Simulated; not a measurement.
# Si2SrPd2, PBE: a self-consistent calculation at fixed positions

Program: an electronic-structure code (development build), plane waves with its own PAW datasets. The cell is a slab in vacuum. It was generated, and needn't be a real material.

## Input

Lengths are in Å, energies in eV and positions fractional. Keys for the starting density, mixing and convergence are left out.

```yaml
crystal:
  lattice:
    - [5.828496, 0.0, 0.0]
    - [1.596387, -4.016283, 0.0]
    - [0.0, 0.0, 13.324838]
  atoms:
    - { symbol: Si, position: [0.521744, 0.243464, 0.256113] }
    - { symbol: Si, position: [0.784561, 0.603236, 0.04453] }
    - { symbol: Sr, position: [0.147474, 0.920409, 0.149694] }
    - { symbol: Pd, position: [0.579877, 0.235079, 0.073171] }
    - { symbol: Pd, position: [0.75606, 0.621654, 0.210946] }
kpoints:
  mp_grid: { grid: [4, 5, 1], shift: [0.0, 0.5, 0.0] }
magnetization:
  spin_polarized: false
scf:
  occupations: { method: fermi_dirac }
  lower_state_search: "off"
hamiltonian:
  pseudopotentials: { kind: paw }
  xc: pbe
basis:
  ecutwfc: 420
```

## Result

- Free energy: -18761.1955 eV per cell, -3752.2391 eV per atom (its zero depends on the PAW datasets)
- Energy extrapolated to zero smearing: -18761.1083 eV per cell
- Valence electrons: 54
- k-points at the start of the run: 11
- Spin: not polarised

Electrons near each atom are the smooth valence density's integral over a sphere (radii in Å: Si 1.40, Sr 1.40, Pd 1.40). The spheres may overlap, only waves up to 11 Å⁻¹ are summed, and the values aren't ionic charges.

| Atom | Electrons |
|---|---|
| Si 1 | 3.08 |
| Si 2 | 3.45 |
| Sr 3 | 8.03 |
| Pd 4 | 17.36 |
| Pd 5 | 17.41 |

Long-wave Fourier components of the smooth valence density, as its integral over the cell times exp(-iG·r), in electrons:

| h k l | d, Å | Re | Im |
|---|---|---|---|
| 0 0 1 | 13.325 | 29.0 | -37.2 |
| 0 0 2 | 6.662 | -7.47 | -29.9 |
| 1 0 0 | 5.416 | -10.7 | 20.2 |
| 1 0 1 | 5.018 | 5.79 | 13.6 |
| 1 0 -1 | 5.018 | -23.2 | 5.04 |
| 0 0 3 | 4.442 | -11.8 | -5.14 |
| 1 0 2 | 4.203 | 1.67 | 0.27 |
| 1 0 -2 | 4.203 | -15.2 | -11.1 |
| 0 1 0 | 4.016 | -4.99 | -2.11 |
| 1 1 0 | 4.012 | -0.28 | 1.30 |
| 0 1 1 | 3.845 | 4.24 | -1.91 |
| 0 1 -1 | 3.845 | -3.53 | -12.3 |
| 1 1 1 | 3.842 | 0.18 | 9.36 |
| 1 1 -1 | 3.842 | 8.41 | 3.28 |

This state isn't known to be the ground state.
